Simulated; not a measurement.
# BaYRu2O5, PBE: a self-consistent calculation at fixed positions

Program: an electronic-structure code (development build), plane waves with its own PAW datasets. The cell is a known structure type with other elements put in, at an estimated volume. It was generated, and needn't be a real material.

## Input

Lengths are in Å, energies in eV and positions fractional. Keys for the starting density, mixing and convergence are left out.

```yaml
crystal:
  lattice:
    - [3.904737, 0.0, 0.0]
    - [0.0, 3.904737, 0.0]
    - [0.0, 0.0, 7.526476]
  atoms:
    - { symbol: Ba, position: [0.0, 0.0, 0.0] }
    - { symbol: "Y", position: [0.0, 0.0, 0.5] }
    - { symbol: Ru, position: [0.5, 0.5, 0.2593] }
    - { symbol: Ru, position: [0.5, 0.5, 0.7407] }
    - { symbol: O, position: [0.5, 0.5, 0.0] }
    - { symbol: O, position: [0.0, 0.5, 0.3122] }
    - { symbol: O, position: [0.5, 0.0, 0.3122] }
    - { symbol: O, position: [0.0, 0.5, 0.6878] }
    - { symbol: O, position: [0.5, 0.0, 0.6878] }
kpoints:
  mp_grid: { grid: [5, 5, 3], shift: [0.5, 0.5, 0.5] }
magnetization:
  spin_polarized: false
scf:
  occupations: { method: gaussian, width: 0.0194 }
  lower_state_search: "off"
hamiltonian:
  pseudopotentials: { kind: paw }
  xc: pbe
basis:
  ecutwfc: 420
```

## Result

- Free energy: -24395.8528 eV per cell, -2710.6503 eV per atom (its zero depends on the PAW datasets)
- Energy extrapolated to zero smearing: -24395.8524 eV per cell
- Valence electrons: 83
- k-points at the start of the run: 12
- Spin: not polarised

Electrons near each atom are the smooth valence density's integral over a sphere (radii in Å: Ba 1.40, Y 1.40, Ru 1.40, O 0.95). The spheres may overlap, only waves up to 11 Å⁻¹ are summed, and the values aren't ionic charges.

| Atom | Electrons |
|---|---|
| Ba 1 | 7.42 |
| Y 2 | 8.92 |
| Ru 3 | 15.77 |
| Ru 4 | 15.77 |
| O 5 | 5.75 |
| O 6 | 5.75 |
| O 7 | 5.75 |
| O 8 | 5.75 |
| O 9 | 5.75 |

Long-wave Fourier components of the smooth valence density, as its integral over the cell times exp(-iG·r), in electrons:

| h k l | d, Å | Re | Im |
|---|---|---|---|
| 0 0 1 | 7.527 | -6.02 | 0.00 |
| 0 1 0 | 3.905 | -16.5 | 0.00 |
| 1 0 0 | 3.905 | -16.5 | 0.00 |
| 0 0 2 | 3.763 | -20.4 | 0.00 |
| 0 1 1 | 3.466 | -5.35 | 0.00 |
| 0 1 -1 | 3.466 | -5.35 | 0.00 |
| 1 0 1 | 3.466 | -5.35 | 0.00 |
| 1 0 -1 | 3.466 | -5.35 | 0.00 |
| 1 1 0 | 2.761 | 12.7 | 0.00 |
| 1 -1 0 | 2.761 | 12.7 | 0.00 |
| 0 1 2 | 2.710 | 20.5 | 0.00 |
| 0 1 -2 | 2.710 | 20.5 | 0.00 |
| 1 0 2 | 2.710 | 20.5 | 0.00 |
| 1 0 -2 | 2.710 | 20.5 | 0.00 |

This state isn't known to be the ground state.
